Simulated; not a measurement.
# LaAl2Si2, PBEsol: a self-consistent calculation at fixed positions

Program: an electronic-structure code (development build), plane waves with its own PAW datasets. The cell is a known structure type with other elements put in, then strained and with its atoms displaced. It was generated, and needn't be a real material.

## Input

Lengths are in Å, energies in eV and positions fractional. Keys for the starting density, mixing and convergence are left out.

```yaml
crystal:
  lattice:
    - [4.30115, 0.080554, 0.030911]
    - [-2.080814, 3.577077, 0.070855]
    - [0.049456, 0.159455, 7.001782]
  atoms:
    - { symbol: La, position: [0.025097, 0.005034, 0.007655] }
    - { symbol: Al, position: [0.33562, 0.654474, 0.640302] }
    - { symbol: Al, position: [0.660839, 0.333041, 0.364986] }
    - { symbol: Si, position: [0.326085, 0.669968, 0.273998] }
    - { symbol: Si, position: [0.654215, 0.326286, 0.74213] }
kpoints:
  mp_grid: { grid: [5, 5, 3], shift: [0.0, 0.0, 0.5] }
magnetization:
  spin_polarized: false
scf:
  occupations: { method: fermi_dirac, width: 0.0104 }
  lower_state_search: "off"
hamiltonian:
  pseudopotentials: { kind: paw }
  xc: pbesol
basis:
  ecutwfc: 420
```

## Result

- Free energy: -8455.3244 eV per cell, -1691.0649 eV per atom (its zero depends on the PAW datasets)
- Energy extrapolated to zero smearing: -8455.3238 eV per cell
- Valence electrons: 25
- k-points at the start of the run: 38
- Spin: not polarised

Electrons near each atom are the smooth valence density's integral over a sphere (radii in Å: La 1.40, Al 1.40, Si 1.40). The spheres may overlap, only waves up to 11 Å⁻¹ are summed, and the values aren't ionic charges.

| Atom | Electrons |
|---|---|
| La 1 | 8.26 |
| Al 2 | 2.12 |
| Al 3 | 2.11 |
| Si 4 | 3.47 |
| Si 5 | 3.44 |

Long-wave Fourier components of the smooth valence density, as its integral over the cell times exp(-iG·r), in electrons:

| h k l | d, Å | Re | Im |
|---|---|---|---|
| 0 0 1 | 6.995 | 5.34 | -0.34 |
| 1 0 0 | 3.757 | 2.51 | -1.02 |
| 1 -1 0 | 3.635 | 2.68 | -0.75 |
| 0 1 0 | 3.613 | 2.69 | -0.22 |
| 0 0 2 | 3.498 | 1.59 | -0.16 |
| 1 0 1 | 3.359 | 3.73 | -1.02 |
| 0 1 1 | 3.272 | 6.74 | -0.49 |
| 1 0 -1 | 3.262 | 6.56 | -0.22 |
| 1 -1 -1 | 3.242 | 3.57 | -0.61 |
| 1 -1 1 | 3.209 | 6.24 | -0.74 |
| 0 1 -1 | 3.151 | 3.36 | -0.01 |
| 1 0 2 | 2.606 | 3.57 | -0.78 |
| 0 1 2 | 2.573 | 3.60 | -0.39 |
| 1 -1 -2 | 2.536 | 3.40 | 0.06 |

This state isn't known to be the ground state.
